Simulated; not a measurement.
# Ga3Sc, r2SCAN: a self-consistent calculation at fixed positions

Program: an electronic-structure code (development build), plane waves with its own PAW datasets. The cell is a known structure type with other elements put in, then strained and with its atoms displaced. It was generated, and needn't be a real material.

## Input

Lengths are in Å, energies in eV and positions fractional. Keys for the starting density, mixing and convergence are left out.

```yaml
crystal:
  lattice:
    - [4.180028, 0.001184, 8.3e-05]
    - [0.001184, 4.181741, -0.004266]
    - [8.3e-05, -0.004266, 4.176225]
  atoms:
    - { symbol: Ga, position: [0.97287, 0.51961, 0.477214] }
    - { symbol: Ga, position: [0.449121, 0.964412, 0.47599] }
    - { symbol: Ga, position: [0.507562, 0.481329, 0.988659] }
    - { symbol: Sc, position: [0.004365, 0.003688, 0.027946] }
kpoints:
  mp_grid: { grid: [4, 4, 4], shift: [0.5, 0.0, 0.0] }
magnetization:
  spin_polarized: false
scf:
  occupations: { method: gaussian, width: 0.2738 }
  lower_state_search: "off"
hamiltonian:
  pseudopotentials: { kind: paw }
  xc: r2scan
basis:
  ecutwfc: 500
```

## Result

- Free energy: -13513.1022 eV per cell, -3378.2756 eV per atom (its zero depends on the PAW datasets)
- Energy extrapolated to zero smearing: -13513.0641 eV per cell
- Valence electrons: 50
- k-points at the start of the run: 32
- Spin: not polarised

Electrons near each atom are the smooth valence density's integral over a sphere (radii in Å: Ga 1.40, Sc 1.40). The spheres may overlap, only waves up to 11 Å⁻¹ are summed, and the values aren't ionic charges.

| Atom | Electrons |
|---|---|
| Ga 1 | 12.03 |
| Ga 2 | 12.04 |
| Ga 3 | 12.00 |
| Sc 4 | 9.57 |

Long-wave Fourier components of the smooth valence density, as its integral over the cell times exp(-iG·r), in electrons:

| h k l | d, Å | Re | Im |
|---|---|---|---|
| 0 1 0 | 4.182 | -2.69 | 2.20 |
| 1 0 0 | 4.180 | -2.19 | -1.26 |
| 0 0 1 | 4.176 | -2.51 | -3.77 |
| 0 1 -1 | 2.958 | -3.23 | -2.48 |
| 1 1 0 | 2.957 | -1.57 | -4.79 |
| 1 -1 0 | 2.955 | -2.55 | -5.00 |
| 1 0 1 | 2.954 | -3.54 | -0.19 |
| 1 0 -1 | 2.954 | -2.98 | 3.27 |
| 0 1 1 | 2.952 | -2.20 | -6.06 |
| 1 1 -1 | 2.415 | 28.2 | 2.90 |
| 1 -1 1 | 2.414 | 27.8 | 3.66 |
| 1 1 1 | 2.412 | 26.7 | 6.56 |
| 1 -1 -1 | 2.411 | 28.5 | -0.24 |
| 0 2 0 | 2.091 | 24.6 | 2.84 |

This state isn't known to be the ground state.
